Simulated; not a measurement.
# Tl3AsS3, PBE: a self-consistent calculation at fixed positions

Program: an electronic-structure code (development build), plane waves with its own PAW datasets. The cell is strained, with displaced atoms. It was generated, and needn't be a real material.

## Input

Lengths are in Å, energies in eV and positions fractional. Keys for the starting density, mixing and convergence are left out.

```yaml
crystal:
  lattice:
    - [5.957629, -0.049199, 0.060785]
    - [-1.67647, 5.865126, -0.022487]
    - [-1.557165, -2.194423, 5.51566]
  atoms:
    - { symbol: Tl, position: [0.987734, 0.982437, 0.603633] }
    - { symbol: Tl, position: [0.607586, 0.998875, 0.999382] }
    - { symbol: Tl, position: [0.997963, 0.618868, 0.005988] }
    - { symbol: As, position: [0.435116, 0.445119, 0.454733] }
    - { symbol: S, position: [0.425259, 0.439719, 0.066004] }
    - { symbol: S, position: [0.065385, 0.430771, 0.429262] }
    - { symbol: S, position: [0.423006, 0.063752, 0.42625] }
kpoints:
  mp_grid: { grid: [4, 4, 3], shift: [0.0, 0.0, 0.0] }
magnetization:
  spin_polarized: false
scf:
  occupations: { method: fermi_dirac }
  lower_state_search: "off"
hamiltonian:
  pseudopotentials: { kind: paw }
  xc: pbe
basis:
  ecutwfc: 420
```

## Result

- Free energy: -41896.8146 eV per cell, -5985.2592 eV per atom (its zero depends on the PAW datasets)
- Energy extrapolated to zero smearing: -41896.8141 eV per cell
- Valence electrons: 72
- k-points at the start of the run: 26
- Spin: not polarised

Electrons near each atom are the smooth valence density's integral over a sphere (radii in Å: Tl 1.40, As 1.40, S 1.32). The spheres may overlap, only waves up to 11 Å⁻¹ are summed, and the values aren't ionic charges.

| Atom | Electrons |
|---|---|
| Tl 1 | 11.15 |
| Tl 2 | 11.15 |
| Tl 3 | 11.16 |
| As 4 | 14.21 |
| S 5 | 5.21 |
| S 6 | 5.36 |
| S 7 | 5.28 |

Long-wave Fourier components of the smooth valence density, as its integral over the cell times exp(-iG·r), in electrons:

| h k l | d, Å | Re | Im |
|---|---|---|---|
| 0 0 1 | 5.529 | -4.06 | -3.72 |
| 0 1 0 | 5.433 | -3.44 | -1.65 |
| 1 0 0 | 5.359 | -3.32 | -3.86 |
| 0 1 -1 | 4.887 | 6.13 | 0.57 |
| 1 -1 0 | 4.827 | 6.20 | 0.17 |
| 1 0 -1 | 4.763 | 5.94 | 1.65 |
| 1 -1 1 | 3.667 | -22.2 | 2.11 |
| 1 -1 -1 | 3.606 | -22.4 | -3.25 |
| 1 1 -1 | 3.558 | -20.5 | -0.09 |
| 1 0 1 | 3.316 | -1.07 | 17.6 |
| 0 1 1 | 3.309 | -0.03 | 17.8 |
| 1 1 0 | 3.253 | -0.55 | 20.0 |
| 0 1 -2 | 2.946 | -9.69 | 9.27 |
| 1 0 -2 | 2.902 | -9.14 | 9.11 |

This state isn't known to be the ground state.
